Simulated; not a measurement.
# N2COH6, PBE: a self-consistent calculation at fixed positions

Program: an electronic-structure code (development build), plane waves with its own PAW datasets. The system is an isolated atom, molecule or cluster in a periodic box.

## Input

Lengths are in Å, energies in eV and positions fractional. Keys for the starting density, mixing and convergence are left out.

```yaml
crystal:
  lattice:
    - [10.299218, 0.0, 0.0]
    - [0.0, 10.059223, 0.0]
    - [0.0, 0.0, 11.266047]
  atoms:
    - { symbol: "N", position: [0.561898203, 0.596909595, 0.503627595] }
    - { symbol: C, position: [0.453862165, 0.556731696, 0.573546963] }
    - { symbol: O, position: [0.430806941, 0.414051008, 0.55615294] }
    - { symbol: "N", position: [0.525242591, 0.592976502, 0.379025632] }
    - { symbol: H, position: [0.633704619, 0.528529671, 0.516595135] }
    - { symbol: H, position: [0.46541537, 0.575612519, 0.665139349] }
    - { symbol: H, position: [0.366295381, 0.609978775, 0.549181049] }
    - { symbol: H, position: [0.507982869, 0.37503452, 0.589740756] }
    - { symbol: H, position: [0.603124115, 0.62496548, 0.334860651] }
    - { symbol: H, position: [0.526525782, 0.488484447, 0.363138448] }
kpoints:
  mp_grid: { grid: [1, 1, 1], shift: [0.0, 0.0, 0.0] }
magnetization:
  spin_polarized: false
scf:
  occupations: { method: cold, width: 0.0106 }
  lower_state_search: "off"
hamiltonian:
  pseudopotentials: { kind: paw }
  xc: pbe
basis:
  ecutwfc: 420
```

## Result

- Free energy: -1680.8666 eV per cell, -168.0867 eV per atom (its zero depends on the PAW datasets)
- Energy extrapolated to zero smearing: -1680.8666 eV per cell
- Valence electrons: 26
- k-points at the start of the run: 1
- Spin: not polarised

Electrons near each atom are the smooth valence density's integral over a sphere (radii in Å: N 1.02, C 1.06, O 0.95, H 0.66). The spheres may overlap, only waves up to 11 Å⁻¹ are summed, and the values aren't ionic charges.

| Atom | Electrons |
|---|---|
| N 1 | 5.53 |
| C 2 | 4.90 |
| O 3 | 5.92 |
| N 4 | 5.42 |
| H 5 | 0.98 |
| H 6 | 0.93 |
| H 7 | 0.89 |
| H 8 | 1.07 |
| H 9 | 1.01 |
| H 10 | 0.90 |

Long-wave Fourier components of the smooth valence density, as its integral over the cell times exp(-iG·r), in electrons:

| h k l | d, Å | Re | Im |
|---|---|---|---|
| 0 0 1 | 11.266 | -21.7 | 0.63 |
| 1 0 0 | 10.299 | -23.1 | -0.64 |
| 0 1 0 | 10.059 | -21.3 | 4.97 |
| 1 0 1 | 7.601 | 21.7 | 0.31 |
| 1 0 -1 | 7.601 | 16.6 | 1.06 |
| 0 1 1 | 7.503 | 20.2 | -4.37 |
| 0 1 -1 | 7.503 | 15.3 | -3.00 |
| 1 1 0 | 7.196 | 16.5 | -3.77 |
| 1 -1 0 | 7.196 | 21.3 | 5.03 |
| 1 1 1 | 6.065 | -18.0 | 3.41 |
| 1 1 -1 | 6.065 | -9.22 | 1.78 |
| 1 -1 1 | 6.065 | -17.6 | -3.77 |
| 1 -1 -1 | 6.065 | -18.0 | -3.98 |
| 0 0 2 | 5.633 | 11.9 | -2.56 |

This state isn't known to be the ground state.
